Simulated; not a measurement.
# KCrF6Cs2, r2SCAN: a self-consistent calculation at fixed positions

Program: an electronic-structure code (development build), plane waves with its own PAW datasets. The cell is strained, with displaced atoms. It was generated, and needn't be a real material.

## Input

Lengths are in Å, energies in eV and positions fractional. Keys for the starting density, mixing and convergence are left out.

```yaml
crystal:
  lattice:
    - [0.054385, 4.555311, 4.638416]
    - [4.641959, -0.019427, 4.712229]
    - [4.603248, 4.590413, 0.019284]
  atoms:
    - { symbol: K, position: [0.484385, 0.500153, 0.509045] }
    - { symbol: Cr, position: [0.011933, 0.006979, 0.986113] }
    - { symbol: F, position: [0.788071, 0.202552, 0.237607] }
    - { symbol: F, position: [0.208807, 0.793317, 0.190377] }
    - { symbol: F, position: [0.236085, 0.756156, 0.763275] }
    - { symbol: F, position: [0.737825, 0.231257, 0.761277] }
    - { symbol: F, position: [0.207415, 0.222515, 0.776749] }
    - { symbol: F, position: [0.792128, 0.74252, 0.260229] }
    - { symbol: Cs, position: [0.258369, 0.263742, 0.264207] }
    - { symbol: Cs, position: [0.745245, 0.74693, 0.763106] }
kpoints:
  mp_grid: { grid: [4, 4, 4], shift: [0.5, 0.0, 0.0] }
magnetization:
  spin_polarized: false
scf:
  occupations: { method: methfessel_paxton, width: 0.2351 }
  lower_state_search: "off"
hamiltonian:
  pseudopotentials: { kind: paw }
  xc: r2scan
basis:
  ecutwfc: 500
```

## Result

- Free energy: -21164.9138 eV per cell, -2116.4914 eV per atom (its zero depends on the PAW datasets)
- Energy extrapolated to zero smearing: -21164.8658 eV per cell
- Valence electrons: 83
- k-points at the start of the run: 32
- Spin: not polarised

Electrons near each atom are the smooth valence density's integral over a sphere (radii in Å: K 1.40, Cr 1.40, F 0.96, Cs 1.40). The spheres may overlap, only waves up to 11 Å⁻¹ are summed, and the values aren't ionic charges.

| Atom | Electrons |
|---|---|
| K 1 | 7.94 |
| Cr 2 | 13.36 |
| F 3 | 6.69 |
| F 4 | 6.73 |
| F 5 | 6.69 |
| F 6 | 6.69 |
| F 7 | 6.72 |
| F 8 | 6.68 |
| Cs 9 | 6.68 |
| Cs 10 | 6.68 |

Long-wave Fourier components of the smooth valence density, as its integral over the cell times exp(-iG·r), in electrons:

| h k l | d, Å | Re | Im |
|---|---|---|---|
| 0 1 0 | 5.378 | 9.51 | -0.29 |
| 1 1 1 | 5.348 | 12.0 | -0.22 |
| 0 0 1 | 5.319 | 9.12 | 1.79 |
| 1 0 0 | 5.265 | 10.9 | -1.38 |
| 1 1 0 | 4.665 | 20.6 | 0.33 |
| 0 1 1 | 4.595 | 20.5 | 0.67 |
| 1 0 1 | 4.582 | 20.9 | -4.87 |
| 1 2 1 | 3.307 | 11.6 | -2.94 |
| 0 1 -1 | 3.288 | 12.0 | 0.76 |
| 1 1 2 | 3.250 | 11.5 | -7.15 |
| 2 1 1 | 3.250 | 13.0 | -6.00 |
| 1 0 -1 | 3.241 | 11.1 | -0.48 |
| 1 -1 0 | 3.239 | 11.7 | -1.30 |
| 1 2 0 | 2.829 | 5.69 | -2.53 |

This state isn't known to be the ground state.
